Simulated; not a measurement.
# CdHgO2, r2SCAN: a self-consistent calculation at fixed positions

Program: an electronic-structure code (development build), plane waves with its own PAW datasets. The cell matches entry 2002689 of the Crystallography Open Database, at 0.974 times its volume per atom.

## Input

Lengths are in Å, energies in eV and positions fractional. Keys for the starting density, mixing and convergence are left out.

```yaml
crystal:
  lattice:
    - [2.94012, 1.710651, 0.0]
    - [2.94012, -1.710651, 0.0]
    - [0.128061, 0.0, -5.822339]
  atoms:
    - { symbol: Cd, position: [0.0, 0.0, 0.0] }
    - { symbol: Hg, position: [0.5, 0.5, 0.5] }
    - { symbol: O, position: [0.3343, 0.3343, 0.2067] }
    - { symbol: O, position: [0.6657, 0.6657, 0.7933] }
kpoints:
  mp_grid: { grid: [6, 6, 3], shift: [0.0, 0.0, 0.5] }
magnetization:
  spin_polarized: false
scf:
  occupations: { method: cold, width: 0.1872 }
  lower_state_search: "off"
hamiltonian:
  pseudopotentials: { kind: paw }
  xc: r2scan
basis:
  ecutwfc: 500
```

## Result

- Free energy: -23231.3303 eV per cell, -5807.8326 eV per atom (its zero depends on the PAW datasets)
- Energy extrapolated to zero smearing: -23231.3303 eV per cell
- Valence electrons: 52
- k-points at the start of the run: 34
- Spin: not polarised

Electrons near each atom are the smooth valence density's integral over a sphere (radii in Å: Cd 1.40, Hg 1.40, O 0.95). The spheres may overlap, only waves up to 11 Å⁻¹ are summed, and the values aren't ionic charges.

| Atom | Electrons |
|---|---|
| Cd 1 | 18.71 |
| Hg 2 | 18.81 |
| O 3 | 5.67 |
| O 4 | 5.67 |

Long-wave Fourier components of the smooth valence density, as its integral over the cell times exp(-iG·r), in electrons:

| h k l | d, Å | Re | Im |
|---|---|---|---|
| 0 0 1 | 5.822 | 3.38 | 0.00 |
| 0 1 0 | 2.957 | -3.45 | 0.00 |
| 1 0 0 | 2.957 | -3.45 | 0.00 |
| 1 1 0 | 2.939 | 21.2 | 0.00 |
| 0 0 2 | 2.911 | 17.8 | 0.00 |
| 0 1 1 | 2.648 | 15.5 | 0.00 |
| 1 0 1 | 2.648 | 15.5 | 0.00 |
| 1 1 1 | 2.647 | 6.98 | 0.00 |
| 0 1 -1 | 2.625 | 28.9 | 0.00 |
| 1 0 -1 | 2.625 | 28.9 | 0.00 |
| 1 1 -1 | 2.601 | -6.52 | 0.00 |
| 1 1 2 | 2.091 | 24.1 | 0.00 |
| 0 1 2 | 2.086 | 1.29 | 0.00 |
| 1 0 2 | 2.086 | 1.29 | 0.00 |

This state isn't known to be the ground state.
